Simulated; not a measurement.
# S2TaRb, LDA: a self-consistent calculation at fixed positions

Program: an electronic-structure code (development build), plane waves with its own PAW datasets. The cell is a known structure type with other elements put in, at an estimated volume, with no exact symmetry. It was generated, and needn't be a real material.

## Input

Lengths are in Å, energies in eV and positions fractional. Keys for the starting density, mixing and convergence are left out.

```yaml
crystal:
  lattice:
    - [2.04839604, 3.54154715, 0.01949849]
    - [-2.0455633, 3.53991221, 0.00183575]
    - [-2.01476229, 1.20156124, 7.35432257]
  atoms:
    - { symbol: S, position: [0.234403, 0.525372, 0.706648] }
    - { symbol: S, position: [0.733323, 0.480752, 0.289369] }
    - { symbol: Ta, position: [0.507907, 0.968133, 0.526542] }
    - { symbol: Rb, position: [0.053974, 0.994148, 0.002698] }
kpoints:
  mp_grid: { grid: [5, 5, 3], shift: [0.5, 0.0, 0.0] }
magnetization:
  spin_polarized: false
scf:
  occupations: { method: fermi_dirac }
  lower_state_search: "off"
hamiltonian:
  pseudopotentials: { kind: paw }
  xc: lda
basis:
  ecutwfc: 420
```

## Result

- Free energy: -14594.2828 eV per cell, -3648.5707 eV per atom (its zero depends on the PAW datasets)
- Energy extrapolated to zero smearing: -14594.2345 eV per cell
- Valence electrons: 34
- k-points at the start of the run: 38
- Spin: not polarised

Electrons near each atom are the smooth valence density's integral over a sphere (radii in Å: S 1.32, Ta 1.40, Rb 1.40). The spheres may overlap, only waves up to 11 Å⁻¹ are summed, and the values aren't ionic charges.

| Atom | Electrons |
|---|---|
| S 1 | 5.27 |
| S 2 | 5.16 |
| Ta 3 | 10.70 |
| Rb 4 | 7.50 |

Long-wave Fourier components of the smooth valence density, as its integral over the cell times exp(-iG·r), in electrons:

| h k l | d, Å | Re | Im |
|---|---|---|---|
| 0 0 1 | 7.359 | -6.23 | 1.67 |
| 0 0 2 | 3.680 | 6.43 | -2.89 |
| 1 0 0 | 3.506 | -2.90 | -1.26 |
| 0 1 1 | 3.496 | -1.80 | -0.15 |
| 1 1 0 | 3.493 | -1.79 | -2.56 |
| 0 1 0 | 3.378 | 5.73 | 1.78 |
| 1 1 1 | 3.377 | 5.65 | -2.23 |
| 1 0 -1 | 3.365 | 5.75 | -1.19 |
| 1 0 1 | 2.997 | 15.2 | -2.28 |
| 0 1 2 | 2.976 | 15.2 | -0.81 |
| 1 1 -1 | 2.972 | 14.7 | 1.17 |
| 1 1 2 | 2.770 | -0.62 | 0.02 |
| 0 1 -1 | 2.769 | -0.01 | -1.99 |
| 1 0 -2 | 2.751 | 0.12 | -2.57 |

This state isn't known to be the ground state.
